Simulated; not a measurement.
# SmV2Si2, PBE: a self-consistent calculation at fixed positions

Program: an electronic-structure code (development build), plane waves with its own PAW datasets. The cell is a known structure type with other elements put in, at an estimated volume. It was generated, and needn't be a real material.

## Input

Lengths are in Å, energies in eV and positions fractional. Keys for the starting density, mixing and convergence are left out.

```yaml
crystal:
  lattice:
    - [4.19938138, 0.0, 0.0]
    - [-2.09969069, 3.63677205, 0.0]
    - [0.0, 0.0, 6.71881078]
  atoms:
    - { symbol: Sm, position: [0.0, 0.0, 0.0] }
    - { symbol: V, position: [0.3333, 0.6667, 0.6418] }
    - { symbol: V, position: [0.6667, 0.3333, 0.3582] }
    - { symbol: Si, position: [0.3333, 0.6667, 0.2643] }
    - { symbol: Si, position: [0.6667, 0.3333, 0.7357] }
kpoints:
  mp_grid: { grid: [5, 5, 3], shift: [0.0, 0.0, 0.5] }
magnetization:
  spin_polarized: true
scf:
  occupations: { method: fermi_dirac }
hamiltonian:
  pseudopotentials: { kind: paw }
  xc: pbe
basis:
  ecutwfc: 420
```

## Result

- Free energy: -15341.2795 eV per cell, -3068.2559 eV per atom (its zero depends on the PAW datasets)
- Energy extrapolated to zero smearing: -15341.1043 eV per cell
- Valence electrons: 50
- k-points at the start of the run: 38 (the crystal's symmetry wasn't imposed)
- Spin: collinear
- Total spin moment of the cell: about 5.6 μB

Electrons near each atom are the smooth valence density's integral over a sphere (radii in Å: Sm 1.40, V 1.40, Si 1.40). The spheres may overlap, only waves up to 11 Å⁻¹ are summed, and the values aren't ionic charges. The spin moments are the program's own, from other spheres that don't overlap.

| Atom | Electrons | Spin moment, μB |
|---|---|---|
| Sm 1 | 13.75 | 5.44 |
| V 2 | 12.06 | -1.06 |
| V 3 | 12.06 | 1.01 |
| Si 4 | 3.56 | -0.06 |
| Si 5 | 3.55 | 0.02 |

Long-wave Fourier components of the smooth valence density, as its integral over the cell times exp(-iG·r), in electrons:

| h k l | d, Å | Re | Im |
|---|---|---|---|
| 0 0 1 | 6.719 | -1.50 | 0.01 |
| 0 1 0 | 3.637 | -0.89 | 0.01 |
| 1 0 0 | 3.637 | -0.89 | -0.01 |
| 1 -1 0 | 3.637 | -0.90 | 0.01 |
| 0 0 2 | 3.359 | 2.98 | 0.01 |
| 0 1 1 | 3.198 | 5.39 | 0.01 |
| 0 1 -1 | 3.198 | 24.2 | 0.00 |
| 1 0 1 | 3.198 | 24.2 | 0.00 |
| 1 0 -1 | 3.198 | 5.39 | -0.01 |
| 1 -1 1 | 3.198 | 5.40 | 0.01 |
| 1 -1 -1 | 3.198 | 24.2 | 0.00 |
| 0 1 2 | 2.468 | 20.8 | 0.00 |
| 0 1 -2 | 2.468 | -2.73 | 0.00 |
| 1 0 2 | 2.468 | -2.73 | 0.00 |

This state isn't known to be the ground state. An open f shell has many self-consistent states, and a run often ends in a higher one.
